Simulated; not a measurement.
# Rh2Si2Tb, PBE: a self-consistent calculation at fixed positions

Program: an electronic-structure code (development build), plane waves with its own PAW datasets. The cell is a known structure type with other elements put in, at an estimated volume. It was generated, and needn't be a real material.

## Input

Lengths are in Å, energies in eV and positions fractional. Keys for the starting density, mixing and convergence are left out.

```yaml
crystal:
  lattice:
    - [0.0, 3.92602967, 0.0]
    - [3.92602967, 0.0, 0.0]
    - [1.96301434, 1.96301434, -4.82186868]
  atoms:
    - { symbol: Rh, position: [0.75, 0.25, 0.5] }
    - { symbol: Rh, position: [0.25, 0.75, 0.5] }
    - { symbol: Si, position: [0.375, 0.375, 0.25] }
    - { symbol: Si, position: [0.625, 0.625, 0.75] }
    - { symbol: Tb, position: [0.0, 0.0, 0.0] }
kpoints:
  mp_grid: { grid: [5, 5, 4], shift: [0.5, 0.5, 0.0] }
magnetization:
  spin_polarized: true
scf:
  occupations: { method: fermi_dirac }
hamiltonian:
  pseudopotentials: { kind: paw }
  xc: pbe
basis:
  ecutwfc: 420
```

## Result

- Free energy: -24026.1285 eV per cell, -4805.2257 eV per atom (its zero depends on the PAW datasets)
- Energy extrapolated to zero smearing: -24026.0262 eV per cell
- Valence electrons: 61
- k-points at the start of the run: 33
- Spin: collinear
- Total spin moment of the cell: about 6.0 μB

Electrons near each atom are the smooth valence density's integral over a sphere (radii in Å: Rh 1.40, Si 1.40, Tb 1.40). The spheres may overlap, only waves up to 11 Å⁻¹ are summed, and the values aren't ionic charges. The spin moments are the program's own, from other spheres that don't overlap.

| Atom | Electrons | Spin moment, μB |
|---|---|---|
| Rh 1 | 16.88 | 0.02 |
| Rh 2 | 16.88 | 0.02 |
| Si 3 | 4.29 | 0.00 |
| Si 4 | 4.29 | 0.00 |
| Tb 5 | 16.87 | 5.91 |

Long-wave Fourier components of the smooth valence density, as its integral over the cell times exp(-iG·r), in electrons:

| h k l | d, Å | Re | Im |
|---|---|---|---|
| 0 0 1 | 4.822 | -12.9 | 0.00 |
| 0 1 0 | 3.636 | 10.8 | 0.00 |
| 0 1 1 | 3.636 | 10.8 | 0.00 |
| 1 0 0 | 3.636 | 10.8 | 0.00 |
| 1 0 1 | 3.636 | 10.8 | 0.00 |
| 1 1 1 | 2.776 | -7.53 | 0.00 |
| 1 -1 0 | 2.776 | -7.53 | 0.00 |
| 0 1 2 | 2.487 | 10.5 | 0.00 |
| 0 1 -1 | 2.487 | 10.5 | 0.00 |
| 1 0 2 | 2.487 | 10.5 | 0.00 |
| 1 0 -1 | 2.487 | 10.5 | 0.00 |
| 0 0 2 | 2.411 | 25.6 | 0.00 |
| 1 1 0 | 2.406 | 26.5 | 0.00 |
| 1 1 2 | 2.406 | 26.5 | 0.00 |

This state isn't known to be the ground state. An open f shell has many self-consistent states, and a run often ends in a higher one.
